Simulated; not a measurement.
# B2La5N6, a composed functional: a self-consistent calculation at fixed positions

Program: an electronic-structure code (development build), plane waves with its own PAW datasets. The cell is strained, with displaced atoms. It was generated, and needn't be a real material.

## Input

Lengths are in Å, energies in eV and positions fractional. Keys for the starting density, mixing and convergence are left out.

```yaml
crystal:
  lattice:
    - [-0.009796, 3.656083, 0.027736]
    - [6.344094, -1.844781, -0.026222]
    - [2.545686, -0.072453, -8.864546]
  atoms:
    - { symbol: B, position: [0.938716, 0.880444, 0.591688] }
    - { symbol: B, position: [0.05102, 0.109308, 0.417059] }
    - { symbol: La, position: [0.374885, 0.752134, 0.377313] }
    - { symbol: La, position: [0.628152, 0.248169, 0.624153] }
    - { symbol: La, position: [0.326282, 0.620459, 0.818783] }
    - { symbol: La, position: [0.676244, 0.378227, 0.188519] }
    - { symbol: "N", position: [0.031939, 0.051836, 0.262753] }
    - { symbol: "N", position: [0.964896, 0.947539, 0.745252] }
    - { symbol: "N", position: [0.336466, 0.690335, 0.079098] }
    - { symbol: "N", position: [0.67157, 0.319219, 0.926293] }
    - { symbol: La, position: [0.997402, 0.987477, 0.002119] }
    - { symbol: "N", position: [0.186104, 0.339235, 0.415364] }
    - { symbol: "N", position: [0.823881, 0.657896, 0.587986] }
kpoints:
  mp_grid: { grid: [5, 3, 2], shift: [0.0, 0.5, 0.0] }
magnetization:
  spin_polarized: false
scf:
  occupations: { method: fermi_dirac }
  lower_state_search: "off"
hamiltonian:
  pseudopotentials: { kind: paw }
  xc: { exchange: r2scan, correlation: pbe }
basis:
  ecutwfc: 500
```

## Result

- Free energy: -33962.5979 eV per cell, -2612.5075 eV per atom (its zero depends on the PAW datasets)
- Energy extrapolated to zero smearing: -33962.5803 eV per cell
- Valence electrons: 91
- k-points at the start of the run: 16
- Spin: not polarised

Electrons near each atom are the smooth valence density's integral over a sphere (radii in Å: B 1.15, La 1.40, N 1.02). The spheres may overlap, only waves up to 11 Å⁻¹ are summed, and the values aren't ionic charges.

| Atom | Electrons |
|---|---|
| B 1 | 3.85 |
| B 2 | 3.81 |
| La 3 | 8.24 |
| La 4 | 8.23 |
| La 5 | 8.23 |
| La 6 | 8.22 |
| N 7 | 4.99 |
| N 8 | 4.99 |
| N 9 | 4.78 |
| N 10 | 4.74 |
| La 11 | 8.25 |
| N 12 | 5.09 |
| N 13 | 5.12 |

Long-wave Fourier components of the smooth valence density, as its integral over the cell times exp(-iG·r), in electrons:

| h k l | d, Å | Re | Im |
|---|---|---|---|
| 0 0 1 | 8.859 | -1.23 | -0.15 |
| 0 1 0 | 6.090 | 0.30 | 0.79 |
| 0 1 1 | 5.831 | -2.93 | 0.75 |
| 0 1 -1 | 4.472 | 3.82 | 0.94 |
| 0 0 2 | 4.429 | 0.43 | 0.32 |
| 0 1 2 | 4.176 | -1.66 | 0.39 |
| 1 -1 0 | 3.502 | 5.14 | -0.35 |
| 1 0 0 | 3.501 | 3.49 | 0.37 |
| 1 -1 -1 | 3.367 | -5.90 | -0.23 |
| 1 0 1 | 3.331 | -7.12 | 0.38 |
| 0 1 -2 | 3.186 | -0.37 | 0.31 |
| 1 0 -1 | 3.185 | 4.48 | -0.14 |
| 0 2 1 | 3.162 | 11.4 | 1.09 |
| 1 -1 1 | 3.157 | 1.82 | -0.08 |

This state isn't known to be the ground state.
